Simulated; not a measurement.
# Ca3K6C6O18, a composed functional: a self-consistent calculation at fixed positions

Program: an electronic-structure code (development build), plane waves with its own PAW datasets. The cell is a slab in vacuum. It was generated, and needn't be a real material.

## Input

Lengths are in Å, energies in eV and positions fractional. Keys for the starting density, mixing and convergence are left out.

```yaml
crystal:
  lattice:
    - [6.747212, 0.0, 0.0]
    - [-1.928799, -4.918195, 0.0]
    - [0.0, 0.0, 24.364799]
  atoms:
    - { symbol: Ca, position: [0.920858, 0.134676, 0.0694] }
    - { symbol: Ca, position: [0.725798, 0.492163, 0.254275] }
    - { symbol: Ca, position: [0.553226, 0.89834, 0.437399] }
    - { symbol: K, position: [0.518692, 0.417144, 0.102883] }
    - { symbol: K, position: [0.316199, 0.785732, 0.292496] }
    - { symbol: K, position: [0.143224, 0.187168, 0.475108] }
    - { symbol: K, position: [0.334041, 0.857893, 0.028043] }
    - { symbol: K, position: [0.153508, 0.229579, 0.215498] }
    - { symbol: K, position: [0.93933, 0.604523, 0.394507] }
    - { symbol: C, position: [0.591593, 0.940265, 0.175527] }
    - { symbol: C, position: [0.377873, 0.328508, 0.360372] }
    - { symbol: C, position: [0.20379, 0.704235, 0.549444] }
    - { symbol: C, position: [0.078152, 0.703054, 0.147452] }
    - { symbol: C, position: [0.907834, 0.078571, 0.330741] }
    - { symbol: C, position: [0.706421, 0.462624, 0.511073] }
    - { symbol: O, position: [0.754268, 0.346145, 0.015228] }
    - { symbol: O, position: [0.5318, 0.709121, 0.198881] }
    - { symbol: O, position: [0.349175, 0.098696, 0.388573] }
    - { symbol: O, position: [0.746967, 0.763789, 0.014249] }
    - { symbol: O, position: [0.537782, 0.120057, 0.202031] }
    - { symbol: O, position: [0.364538, 0.512677, 0.388455] }
    - { symbol: O, position: [0.622997, 0.976829, 0.124737] }
    - { symbol: O, position: [0.439501, 0.34443, 0.310124] }
    - { symbol: O, position: [0.245152, 0.740089, 0.501705] }
    - { symbol: O, position: [0.115941, 0.908013, 0.12095] }
    - { symbol: O, position: [0.927526, 0.311065, 0.305485] }
    - { symbol: O, position: [0.73832, 0.690742, 0.487991] }
    - { symbol: O, position: [0.21101, 0.286115, 0.006896] }
    - { symbol: O, position: [0.056652, 0.686214, 0.194234] }
    - { symbol: O, position: [0.846213, 0.064437, 0.377945] }
    - { symbol: O, position: [0.138207, 0.52474, 0.121028] }
    - { symbol: O, position: [0.92336, 0.890475, 0.301441] }
    - { symbol: O, position: [0.735874, 0.29798, 0.490825] }
kpoints:
  mp_grid: { grid: [3, 4, 1], shift: [0.5, 0.0, 0.0] }
magnetization:
  spin_polarized: false
scf:
  occupations: { method: gaussian, width: 0.15 }
  lower_state_search: "off"
hamiltonian:
  pseudopotentials: { kind: paw }
  xc: { exchange: { slater: 0.22, b88: 0.78 }, correlation: lyp }
basis:
  ecutwfc: 420
```

## Result

- Free energy: -26253.4000 eV per cell, -795.5576 eV per atom (its zero depends on the PAW datasets)
- Energy extrapolated to zero smearing: -26253.2667 eV per cell
- Valence electrons: 216
- k-points at the start of the run: 7
- Spin: not polarised

Electrons near each atom are the smooth valence density's integral over a sphere (radii in Å: Ca 1.40, K 1.40, C 1.06, O 0.95). The spheres may overlap, only waves up to 11 Å⁻¹ are summed, and the values aren't ionic charges.

| Atom | Electrons |
|---|---|
| Ca 1 | 8.61 |
| Ca 2 | 8.56 |
| Ca 3 | 8.54 |
| K 4 | 7.87 |
| K 5 | 7.87 |
| K 6 | 7.84 |
| K 7 | 7.82 |
| K 8 | 7.88 |
| K 9 | 7.89 |
| C 10 | 6.06 |
| C 11 | 6.03 |
| C 12 | 4.38 |
| C 13 | 6.86 |
| C 14 | 6.20 |
| C 15 | 6.11 |
| O 16 | 5.25 |
| O 17 | 5.97 |
| O 18 | 5.89 |
| O 19 | 5.24 |
| O 20 | 5.95 |
| O 21 | 6.07 |
| O 22 | 6.00 |
| O 23 | 5.96 |
| O 24 | 5.97 |
| O 25 | 6.09 |
| O 26 | 5.92 |
| O 27 | 5.95 |
| O 28 | 5.30 |
| O 29 | 6.19 |
| O 30 | 6.08 |
| O 31 | 5.91 |
| O 32 | 6.00 |
| O 33 | 6.27 |

Long-wave Fourier components of the smooth valence density, as its integral over the cell times exp(-iG·r), in electrons:

| h k l | d, Å | Re | Im |
|---|---|---|---|
| 0 0 1 | 24.365 | -9.54 | -121 |
| 0 0 2 | 12.182 | 19.9 | -2.81 |
| 0 0 3 | 8.122 | -6.40 | -31.8 |
| 1 0 0 | 6.281 | 0.22 | -0.38 |
| 0 0 4 | 6.091 | 16.7 | -5.52 |
| 1 0 1 | 6.082 | 0.56 | -0.63 |
| 1 0 -1 | 6.082 | 2.77 | -1.52 |
| 1 0 2 | 5.583 | -2.96 | 2.48 |
| 1 0 -2 | 5.583 | 3.37 | 4.14 |
| 1 0 3 | 4.969 | 5.33 | 1.90 |
| 1 0 -3 | 4.969 | 5.79 | 0.60 |
| 0 1 0 | 4.918 | 0.90 | 1.27 |
| 0 0 5 | 4.873 | -3.64 | -7.25 |
| 0 1 1 | 4.821 | 3.80 | -4.98 |

This state isn't known to be the ground state.
